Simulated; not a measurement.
# Ge8Ru2Li2, PBE +U: a self-consistent calculation at fixed positions

Program: an electronic-structure code (development build), plane waves with its own PAW datasets. The cell is a known structure type with other elements put in, then strained and with its atoms displaced. It was generated, and needn't be a real material.

## Input

Lengths are in Å, energies in eV and positions fractional. Keys for the starting density, mixing and convergence are left out.

```yaml
crystal:
  lattice:
    - [-0.09506, 5.882013, -0.151524]
    - [5.622751, -0.09506, -0.012592]
    - [2.774459, 3.021191, -5.156135]
  atoms:
    - { symbol: Ge, position: [0.699546, 0.524714, 0.27244] }
    - { symbol: Ge, position: [0.534312, 0.03204, 0.261976] }
    - { symbol: Ge, position: [0.029322, 0.201361, 0.267054] }
    - { symbol: Ge, position: [0.190992, 0.692037, 0.285493] }
    - { symbol: Ge, position: [0.801627, 0.310732, 0.716855] }
    - { symbol: Ge, position: [0.993156, 0.802508, 0.724283] }
    - { symbol: Ge, position: [0.467832, 0.981522, 0.728375] }
    - { symbol: Ge, position: [0.293911, 0.461326, 0.73552] }
    - { symbol: Ru, position: [0.250854, 0.250603, 0.507267] }
    - { symbol: Ru, position: [0.748789, 0.744929, 0.506211] }
    - { symbol: Li, position: [0.004523, 0.989371, 0.997494] }
    - { symbol: Li, position: [0.504189, 0.502711, 0.002744] }
kpoints:
  mp_grid: { grid: [4, 4, 4], shift: [0.0, 0.5, 0.5] }
magnetization:
  spin_polarized: false
scf:
  occupations: { method: cold, width: 0.293 }
  lower_state_search: "off"
hamiltonian:
  pseudopotentials: { kind: paw }
  xc: pbe
  hubbard:
    projectors: all-electron-ortho-atomic
    sites: [{ species: Ru, l: d, u_eff: 2.59 }]
basis:
  ecutwfc: 420
```

## Result

- Free energy: -46521.9264 eV per cell, -3876.8272 eV per atom (its zero depends on the PAW datasets)
- Energy extrapolated to zero smearing: -46521.9316 eV per cell
- Valence electrons: 150
- k-points at the start of the run: 32
- Spin: not polarised

Electrons near each atom are the smooth valence density's integral over a sphere (radii in Å: Ge 1.40, Ru 1.40, Li 1.40). The spheres may overlap, only waves up to 11 Å⁻¹ are summed, and the values aren't ionic charges.

| Atom | Electrons |
|---|---|
| Ge 1 | 13.28 |
| Ge 2 | 13.11 |
| Ge 3 | 13.19 |
| Ge 4 | 13.30 |
| Ge 5 | 13.34 |
| Ge 6 | 13.24 |
| Ge 7 | 13.16 |
| Ge 8 | 13.32 |
| Ru 9 | 16.01 |
| Ru 10 | 15.93 |
| Li 11 | 3.64 |
| Li 12 | 3.57 |

Eigenvalues of the Hubbard occupation matrices (for one spin):

- Ru 9 4d: 0.71 0.72 0.76 0.80 0.89
- Ru 10 4d: 0.71 0.72 0.75 0.80 0.89

Long-wave Fourier components of the smooth valence density, as its integral over the cell times exp(-iG·r), in electrons:

| h k l | d, Å | Re | Im |
|---|---|---|---|
| 1 0 1 | 5.199 | 1.64 | 0.01 |
| 0 0 1 | 5.069 | -35.4 | 1.09 |
| 1 0 0 | 4.974 | 1.30 | -1.47 |
| 0 1 1 | 4.927 | 1.82 | -0.25 |
| 0 1 0 | 4.904 | -1.54 | -1.83 |
| 1 -1 0 | 4.130 | 4.09 | -2.87 |
| 1 1 1 | 3.995 | 4.95 | -0.43 |
| 1 -1 1 | 3.253 | -10.7 | 1.65 |
| 1 1 2 | 3.198 | -15.1 | 1.63 |
| 1 -1 -1 | 3.153 | -14.3 | 1.00 |
| 1 1 0 | 3.080 | -13.8 | 0.60 |
| 1 0 2 | 2.996 | 2.30 | 1.35 |
| 2 0 1 | 2.937 | -10.8 | -0.88 |
| 0 1 2 | 2.903 | -2.96 | -0.13 |

This state isn't known to be the ground state.
